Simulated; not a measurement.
# EuSn2Ag2, PBE +U: a self-consistent calculation at fixed positions

Program: an electronic-structure code (development build), plane waves with its own PAW datasets. The cell is a known structure type with other elements put in, then strained and with its atoms displaced. It was generated, and needn't be a real material.

## Input

Lengths are in Å, energies in eV and positions fractional. Keys for the starting density, mixing and convergence are left out.

```yaml
crystal:
  lattice:
    - [-0.067836, 4.451057, -0.020713]
    - [4.704878, -0.067836, 0.032976]
    - [2.277107, 2.217623, -5.994191]
  atoms:
    - { symbol: Eu, position: [0.006546, 0.025228, 0.997548], spin: -3.53 }
    - { symbol: Sn, position: [0.397019, 0.372584, 0.228005], spin: 0.6 }
    - { symbol: Sn, position: [0.616643, 0.622177, 0.757192], spin: 0.6 }
    - { symbol: Ag, position: [0.763381, 0.256133, 0.499784], spin: 0.6 }
    - { symbol: Ag, position: [0.251079, 0.747545, 0.512134], spin: 0.6 }
kpoints:
  mp_grid: { grid: [4, 4, 3], shift: [0.5, 0.0, 0.0] }
magnetization:
  spin_polarized: true
scf:
  occupations: { method: fermi_dirac }
  lower_state_search: "off"
hamiltonian:
  pseudopotentials: { kind: paw }
  xc: pbe
  hubbard:
    projectors: all-electron-ortho-atomic
    sites: [{ species: Eu, l: f, u_eff: 5.0 }]
basis:
  ecutwfc: 420
```

## Result

- Free energy: -35997.4079 eV per cell, -7199.4816 eV per atom (its zero depends on the PAW datasets)
- Valence electrons: 83
- Spin: collinear
- Total spin moment of the cell: about -7.1 μB

Electrons near each atom are the smooth valence density's integral over a sphere (radii in Å: Eu 1.40, Sn 1.40, Ag 1.40). The spheres may overlap, only waves up to 11 Å⁻¹ are summed, and the values aren't ionic charges. The spin moments are the program's own, from other spheres that don't overlap.

| Atom | Electrons | Spin moment, μB |
|---|---|---|
| Eu 1 | 14.81 | -6.95 |
| Sn 2 | 12.33 | 0.01 |
| Sn 3 | 12.38 | 0.01 |
| Ag 4 | 18.10 | 0.01 |
| Ag 5 | 18.12 | 0.01 |

Eigenvalues of the Hubbard occupation matrices (spin up; spin down):

- Eu 1 4f: 0.00 0.00 0.00 0.00 0.00 0.00 0.00; 0.98 0.99 0.99 0.99 0.99 0.99 1.00

Long-wave Fourier components of the smooth valence density, as its integral over the cell times exp(-iG·r), in electrons:

| h k l | d, Å | Re | Im |
|---|---|---|---|
| 0 0 1 | 6.000 | -17.4 | 1.59 |
| 0 1 0 | 4.399 | -3.37 | -2.24 |
| 0 1 1 | 4.358 | -4.09 | -2.80 |
| 1 0 1 | 4.184 | -2.23 | -0.37 |
| 1 0 0 | 4.160 | -2.42 | 0.12 |
| 1 -1 0 | 3.281 | 0.99 | 1.11 |
| 1 1 1 | 3.186 | 0.96 | 0.96 |
| 0 1 -1 | 3.068 | 22.1 | -2.00 |
| 0 1 2 | 3.026 | 20.3 | -0.36 |
| 0 0 2 | 3.000 | 18.8 | -3.08 |
| 1 0 2 | 2.987 | 19.1 | 0.54 |
| 1 0 -1 | 2.962 | 16.7 | -1.34 |
| 1 -1 1 | 2.898 | 33.9 | -0.50 |
| 1 -1 -1 | 2.860 | 36.5 | 0.73 |

This state isn't known to be the ground state.
